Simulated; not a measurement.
# I4IrCuAg, PBE0: a self-consistent calculation at fixed positions

Program: an electronic-structure code (development build), plane waves with its own PAW datasets. The cell is a crystal's, with a point defect. It was generated, and needn't be a real material.

## Input

Lengths are in Å, energies in eV and positions fractional. Keys for the starting density, mixing and convergence are left out.

```yaml
crystal:
  lattice:
    - [0.00681, 6.308407, -0.040074]
    - [6.378503, 0.00681, -0.021471]
    - [3.212815, 3.195234, -6.007673]
  atoms:
    - { symbol: I, position: [0.643263, 0.608304, 0.238548] }
    - { symbol: I, position: [0.349598, 0.825001, 0.757815] }
    - { symbol: I, position: [0.152544, 0.158626, 0.243497] }
    - { symbol: I, position: [0.893835, 0.359619, 0.753206] }
    - { symbol: Ir, position: [0.738795, 0.197962, 0.519113] }
    - { symbol: Cu, position: [0.488241, 0.501606, 0.027911] }
    - { symbol: Ag, position: [0.535611, 0.996582, 0.307457] }
kpoints:
  mp_grid: { grid: [2, 2, 2], shift: [0, 0, 0] }
magnetization:
  spin_polarized: false
scf:
  occupations: { method: fermi_dirac }
hamiltonian:
  pseudopotentials: { kind: paw }
  xc: pbe0
basis:
  ecutwfc: 420
```

## Result

The hybrid ran on the mesh above. Its free energy and density were then corrected to a 3×3×3 mesh, by adding the change that a PBE run showed between the two meshes.

- Free energy: -56216.6795 eV per cell, -8030.9542 eV per atom (its zero depends on the PAW datasets)
- Valence electrons: 123
- k-points at the start of the run: 8
- Spin: not polarised

Electrons near each atom are the smooth valence density's integral over a sphere (radii in Å: I 1.40, Ir 1.40, Cu 1.40, Ag 1.40). The spheres may overlap, only waves up to 11 Å⁻¹ are summed, and the values aren't ionic charges.

| Atom | Electrons |
|---|---|
| I 1 | 15.13 |
| I 2 | 15.11 |
| I 3 | 15.16 |
| I 4 | 15.02 |
| Ir 5 | 15.65 |
| Cu 6 | 18.54 |
| Ag 7 | 18.01 |

Long-wave Fourier components of the smooth valence density, as its integral over the cell times exp(-iG·r), in electrons:

| h k l | d, Å | Re | Im |
|---|---|---|---|
| 0 0 1 | 5.976 | -0.59 | -17.0 |
| 0 1 1 | 5.643 | -30.6 | 2.87 |
| 0 1 0 | 5.612 | -2.17 | -14.4 |
| 1 0 1 | 5.608 | -7.13 | 4.85 |
| 1 0 0 | 5.550 | -32.3 | 13.5 |
| 1 1 1 | 4.490 | 11.9 | 16.2 |
| 1 -1 0 | 4.480 | -11.0 | 11.0 |
| 1 1 2 | 3.614 | 33.4 | 31.1 |
| 1 -1 1 | 3.592 | 28.6 | -39.6 |
| 1 -1 -1 | 3.578 | 35.1 | 33.8 |
| 1 1 0 | 3.566 | 13.0 | -35.7 |
| 0 1 2 | 3.389 | -19.5 | 5.38 |
| 1 0 2 | 3.388 | -5.58 | 6.60 |
| 0 1 -1 | 3.369 | -21.4 | 19.7 |

This state isn't known to be the ground state.
